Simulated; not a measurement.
# O6Pb2Ti2, r2SCAN +U: a self-consistent calculation at fixed positions

Program: an electronic-structure code (development build), plane waves with its own PAW datasets. The cell matches entry 1521255 of the Crystallography Open Database, at 0.987 times its volume per atom.

## Input

Lengths are in Å, energies in eV and positions fractional. Keys for the starting density, mixing and convergence are left out.

```yaml
crystal:
  lattice:
    - [3.8865869, 3.8865869, 0.0]
    - [0.0, 3.8865869, 4.11646289]
    - [3.8865869, 0.0, 4.11646289]
  atoms:
    - { symbol: O, position: [0.4435, 0.5565, 0.0565] }
    - { symbol: O, position: [0.9435, 0.0565, 0.5565] }
    - { symbol: O, position: [0.4435, 0.0565, 0.5565] }
    - { symbol: O, position: [0.9435, 0.5565, 0.0565] }
    - { symbol: O, position: [0.43305, 0.06695, 0.06695] }
    - { symbol: O, position: [0.93305, 0.56695, 0.56695] }
    - { symbol: Pb, position: [0.0, 0.0, 0.0] }
    - { symbol: Pb, position: [0.5, 0.5, 0.5] }
    - { symbol: Ti, position: [0.23595, 0.26405, 0.26405] }
    - { symbol: Ti, position: [0.73595, 0.76405, 0.76405] }
kpoints:
  mp_grid: { grid: [4, 4, 4], shift: [0.0, 0.0, 0.0] }
magnetization:
  spin_polarized: false
scf:
  occupations: { method: fermi_dirac, width: 0.1061 }
hamiltonian:
  pseudopotentials: { kind: paw }
  xc: r2scan
  hubbard:
    projectors: all-electron-ortho-atomic
    sites: [{ species: Ti, l: d, u: 4.09, j: 0.85 }]
basis:
  ecutwfc: 500
```

## Result

- Free energy: -32265.5824 eV per cell, -3226.5582 eV per atom (its zero depends on the PAW datasets)
- Energy extrapolated to zero smearing: -32265.5824 eV per cell
- Valence electrons: 88
- k-points at the start of the run: 13
- Spin: not polarised

Electrons near each atom are the smooth valence density's integral over a sphere (radii in Å: O 0.95, Pb 1.40, Ti 1.40). The spheres may overlap, only waves up to 11 Å⁻¹ are summed, and the values aren't ionic charges.

| Atom | Electrons |
|---|---|
| O 1 | 5.77 |
| O 2 | 5.77 |
| O 3 | 5.77 |
| O 4 | 5.77 |
| O 5 | 5.87 |
| O 6 | 5.87 |
| Pb 7 | 11.84 |
| Pb 8 | 11.84 |
| Ti 9 | 12.50 |
| Ti 10 | 12.50 |

Eigenvalues of the Hubbard occupation matrices (for one spin):

- Ti 9 3d: 0.13 0.20 0.20 0.27 0.31
- Ti 10 3d: 0.13 0.20 0.20 0.27 0.31

Long-wave Fourier components of the smooth valence density, as its integral over the cell times exp(-iG·r), in electrons:

| h k l | d, Å | Re | Im |
|---|---|---|---|
| 0 1 1 | 4.117 | -6.94 | 8.80 |
| 1 0 1 | 3.887 | -8.58 | 0.00 |
| 1 1 0 | 3.887 | -8.58 | 0.00 |
| 1 0 -1 | 2.826 | 21.6 | -4.08 |
| 1 1 2 | 2.826 | 21.6 | 4.08 |
| 1 2 1 | 2.826 | 21.6 | 4.08 |
| 1 -1 0 | 2.826 | 21.6 | -4.08 |
| 0 1 -1 | 2.748 | 18.3 | 0.00 |
| 2 1 1 | 2.748 | 18.3 | 0.00 |
| 0 0 2 | 2.286 | 15.5 | -13.0 |
| 0 2 0 | 2.286 | 15.5 | -13.0 |
| 2 0 0 | 2.286 | 15.5 | 13.0 |
| 2 2 2 | 2.286 | 15.5 | -13.0 |
| 0 2 2 | 2.058 | 19.4 | -22.5 |

This state isn't known to be the ground state.
